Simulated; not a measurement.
# Zr2Ta2B2O10, r2SCAN: a self-consistent calculation at fixed positions

Program: an electronic-structure code (development build), plane waves with its own PAW datasets. The cell is a known structure type with other elements put in, at an estimated volume. It was generated, and needn't be a real material.

## Input

Lengths are in Å, energies in eV and positions fractional. Keys for the starting density, mixing and convergence are left out.

```yaml
crystal:
  lattice:
    - [3.189784, 4.15733, 0.0]
    - [3.189784, -4.15733, 0.0]
    - [2.902461, 0.0, -6.26484]
  atoms:
    - { symbol: Zr, position: [0.32594, 0.67406, 0.25] }
    - { symbol: Zr, position: [0.67406, 0.32594, 0.75] }
    - { symbol: Ta, position: [0.0, 0.0, 0.0] }
    - { symbol: Ta, position: [0.0, 0.0, 0.5] }
    - { symbol: B, position: [0.31758, 0.68242, 0.75] }
    - { symbol: B, position: [0.68242, 0.31758, 0.25] }
    - { symbol: O, position: [0.06634, 0.93366, 0.25] }
    - { symbol: O, position: [0.93366, 0.06634, 0.75] }
    - { symbol: O, position: [0.63408, 0.75742, 0.58882] }
    - { symbol: O, position: [0.24258, 0.36592, 0.91118] }
    - { symbol: O, position: [0.36592, 0.24258, 0.41118] }
    - { symbol: O, position: [0.75742, 0.63408, 0.08882] }
    - { symbol: O, position: [0.30306, 0.89238, 0.88763] }
    - { symbol: O, position: [0.10762, 0.69694, 0.61237] }
    - { symbol: O, position: [0.69694, 0.10762, 0.11237] }
    - { symbol: O, position: [0.89238, 0.30306, 0.38763] }
kpoints:
  mp_grid: { grid: [4, 4, 3], shift: [0.0, 0.0, 0.5] }
magnetization:
  spin_polarized: false
scf:
  occupations: { method: fermi_dirac }
  lower_state_search: "off"
hamiltonian:
  pseudopotentials: { kind: paw }
  xc: r2scan
basis:
  ecutwfc: 500
```

## Result

- Free energy: -34286.5920 eV per cell, -2142.9120 eV per atom (its zero depends on the PAW datasets)
- Energy extrapolated to zero smearing: -34286.4614 eV per cell
- Valence electrons: 116
- k-points at the start of the run: 17
- Spin: not polarised

Electrons near each atom are the smooth valence density's integral over a sphere (radii in Å: Zr 1.40, Ta 1.40, B 1.15, O 0.95). The spheres may overlap, only waves up to 11 Å⁻¹ are summed, and the values aren't ionic charges.

| Atom | Electrons |
|---|---|
| Zr 1 | 10.04 |
| Zr 2 | 10.04 |
| Ta 3 | 13.52 |
| Ta 4 | 13.52 |
| B 5 | 3.41 |
| B 6 | 3.41 |
| O 7 | 6.12 |
| O 8 | 6.12 |
| O 9 | 5.90 |
| O 10 | 5.90 |
| O 11 | 5.90 |
| O 12 | 5.90 |
| O 13 | 5.90 |
| O 14 | 5.90 |
| O 15 | 5.90 |
| O 16 | 5.90 |

Long-wave Fourier components of the smooth valence density, as its integral over the cell times exp(-iG·r), in electrons:

| h k l | d, Å | Re | Im |
|---|---|---|---|
| 0 1 0 | 4.751 | 17.5 | 0.00 |
| 1 0 0 | 4.751 | 17.5 | 0.00 |
| 0 1 1 | 4.632 | 6.18 | 0.00 |
| 1 0 1 | 4.632 | -6.18 | 0.00 |
| 1 -1 0 | 4.157 | 10.2 | 0.00 |
| 1 -1 1 | 3.464 | 1.41 | 0.00 |
| 1 -1 -1 | 3.464 | -1.41 | 0.00 |
| 0 1 -1 | 3.280 | -0.18 | 0.00 |
| 1 0 -1 | 3.280 | 0.18 | 0.00 |
| 0 1 2 | 3.164 | 27.5 | 0.00 |
| 1 0 2 | 3.164 | 27.5 | 0.00 |
| 0 0 2 | 3.132 | 0.58 | 0.00 |
| 1 1 0 | 2.894 | 26.9 | 0.00 |
| 1 1 2 | 2.789 | -7.85 | 0.00 |

This state isn't known to be the ground state.
